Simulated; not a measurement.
# Li3LaSbBi, PBE: a self-consistent calculation at fixed positions

Program: an electronic-structure code (development build), plane waves with its own PAW datasets. The cell is a crystal's, with a point defect. It was generated, and needn't be a real material.

## Input

Lengths are in Å, energies in eV and positions fractional. Keys for the starting density, mixing and convergence are left out.

```yaml
crystal:
  lattice:
    - [4.648408, 0.008769, -0.055647]
    - [-2.316609, 3.947243, 0.025546]
    - [-0.08929, -0.004219, 7.489188]
  atoms:
    - { symbol: Li, position: [0.332278, 0.67704, 0.65054] }
    - { symbol: Li, position: [0.663519, 0.335016, 0.357056] }
    - { symbol: Li, position: [0.003512, 0.008547, 0.492856] }
    - { symbol: La, position: [0.007449, 0.000454, 0.993747] }
    - { symbol: Sb, position: [0.334163, 0.664328, 0.260842] }
    - { symbol: Bi, position: [0.672701, 0.355219, 0.75152] }
kpoints:
  mp_grid: { grid: [5, 5, 3], shift: [0.0, 0.0, 0.0] }
magnetization:
  spin_polarized: false
scf:
  occupations: { method: fermi_dirac, width: 0.0102 }
  lower_state_search: "off"
hamiltonian:
  pseudopotentials: { kind: paw }
  xc: pbe
basis:
  ecutwfc: 420
```

## Result

- Free energy: -25749.9640 eV per cell, -4291.6607 eV per atom (its zero depends on the PAW datasets)
- Energy extrapolated to zero smearing: -25749.9640 eV per cell
- Valence electrons: 50
- k-points at the start of the run: 38
- Spin: not polarised

Electrons near each atom are the smooth valence density's integral over a sphere (radii in Å: Li 1.40, La 1.40, Sb 1.40, Bi 1.40). The spheres may overlap, only waves up to 11 Å⁻¹ are summed, and the values aren't ionic charges.

| Atom | Electrons |
|---|---|
| Li 1 | 2.80 |
| Li 2 | 2.78 |
| Li 3 | 2.53 |
| La 4 | 8.20 |
| Sb 5 | 13.24 |
| Bi 6 | 13.08 |

Long-wave Fourier components of the smooth valence density, as its integral over the cell times exp(-iG·r), in electrons:

| h k l | d, Å | Re | Im |
|---|---|---|---|
| 0 0 1 | 7.488 | 2.36 | 0.09 |
| 1 0 0 | 4.013 | -4.52 | -0.72 |
| 1 -1 0 | 3.999 | -3.76 | -0.08 |
| 0 1 0 | 3.952 | -5.97 | 1.26 |
| 0 0 2 | 3.744 | -13.9 | 2.30 |
| 1 0 -1 | 3.568 | 19.0 | -0.42 |
| 1 -1 -1 | 3.558 | -10.0 | -1.84 |
| 1 0 1 | 3.506 | -9.50 | 1.29 |
| 1 -1 1 | 3.499 | 19.1 | 0.14 |
| 0 1 -1 | 3.496 | -8.58 | -0.20 |
| 0 1 1 | 3.493 | 17.5 | -0.89 |
| 1 0 -2 | 2.767 | 15.3 | 0.92 |
| 1 -1 -2 | 2.761 | 10.4 | -0.81 |
| 0 1 -2 | 2.719 | 11.7 | -1.27 |

This state isn't known to be the ground state.
